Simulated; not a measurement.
# Ge8La8, r2SCAN: a self-consistent calculation at fixed positions

Program: an electronic-structure code (development build), plane waves with its own PAW datasets. The cell is a slab in vacuum. It was generated, and needn't be a real material.

## Input

Lengths are in Å, energies in eV and positions fractional. Keys for the starting density, mixing and convergence are left out.

```yaml
crystal:
  lattice:
    - [4.513825, 0.0, 0.0]
    - [2.277084, 6.776213, 0.0]
    - [0.0, 0.0, 29.04854592]
  atoms:
    - { symbol: Ge, position: [0.388869, 0.205976, 0.34012617] }
    - { symbol: Ge, position: [0.388081, 0.21367, 0.56672197] }
    - { symbol: Ge, position: [0.627137, 0.796585, 0.44677275] }
    - { symbol: Ge, position: [0.620226, 0.809585, 0.68520134] }
    - { symbol: Ge, position: [0.606622, 0.801791, 0.36323823] }
    - { symbol: Ge, position: [0.615948, 0.808085, 0.59052485] }
    - { symbol: Ge, position: [0.398823, 0.193441, 0.48210035] }
    - { symbol: Ge, position: [0.403148, 0.203263, 0.70738639] }
    - { symbol: La, position: [0.042026, 0.893331, 0.29261361] }
    - { symbol: La, position: [0.098087, 0.906462, 0.52496218] }
    - { symbol: La, position: [0.950009, 0.098355, 0.40789574] }
    - { symbol: La, position: [0.992285, 0.092349, 0.63706272] }
    - { symbol: La, position: [0.240837, 0.540194, 0.40380848] }
    - { symbol: La, position: [0.24598, 0.561047, 0.63789867] }
    - { symbol: La, position: [0.750068, 0.436218, 0.29666104] }
    - { symbol: La, position: [0.775752, 0.46522, 0.52484977] }
kpoints:
  mp_grid: { grid: [4, 3, 1], shift: [0.5, 0.0, 0.0] }
magnetization:
  spin_polarized: false
scf:
  occupations: { method: fermi_dirac }
  lower_state_search: "off"
hamiltonian:
  pseudopotentials: { kind: paw }
  xc: r2scan
efield:
  axis: 3
  dipole_correction: true
basis:
  ecutwfc: 500
```

## Result

- Free energy: -84549.4552 eV per cell, -5284.3409 eV per atom (its zero depends on the PAW datasets)
- Energy extrapolated to zero smearing: -84549.2400 eV per cell
- Valence electrons: 200
- k-points at the start of the run: 6
- Spin: not polarised

Electrons near each atom are the smooth valence density's integral over a sphere (radii in Å: Ge 1.40, La 1.40). The spheres may overlap, only waves up to 11 Å⁻¹ are summed, and the values aren't ionic charges.

| Atom | Electrons |
|---|---|
| Ge 1 | 13.08 |
| Ge 2 | 13.12 |
| Ge 3 | 13.09 |
| Ge 4 | 12.80 |
| Ge 5 | 13.13 |
| Ge 6 | 13.11 |
| Ge 7 | 13.09 |
| Ge 8 | 12.68 |
| La 9 | 8.19 |
| La 10 | 8.29 |
| La 11 | 8.30 |
| La 12 | 8.24 |
| La 13 | 8.28 |
| La 14 | 8.26 |
| La 15 | 8.23 |
| La 16 | 8.27 |

Long-wave Fourier components of the smooth valence density, as its integral over the cell times exp(-iG·r), in electrons:

| h k l | d, Å | Re | Im |
|---|---|---|---|
| 0 0 1 | 29.049 | -137 | -2.09 |
| 0 0 2 | 14.524 | 16.9 | 1.44 |
| 0 0 3 | 9.683 | 42.6 | 0.30 |
| 0 0 4 | 7.262 | -18.2 | -2.78 |
| 0 1 0 | 6.776 | 27.2 | -0.20 |
| 0 1 1 | 6.599 | -16.6 | 4.00 |
| 0 1 -1 | 6.599 | -20.7 | -6.06 |
| 0 1 2 | 6.141 | 1.73 | -2.00 |
| 0 1 -2 | 6.141 | 2.94 | 2.55 |
| 0 0 5 | 5.810 | -18.5 | 7.30 |
| 0 1 3 | 5.552 | 7.96 | 3.62 |
| 0 1 -3 | 5.552 | 3.55 | 11.7 |
| 0 1 4 | 4.954 | -13.0 | -13.3 |
| 0 1 -4 | 4.954 | 9.41 | -21.7 |

This state isn't known to be the ground state.
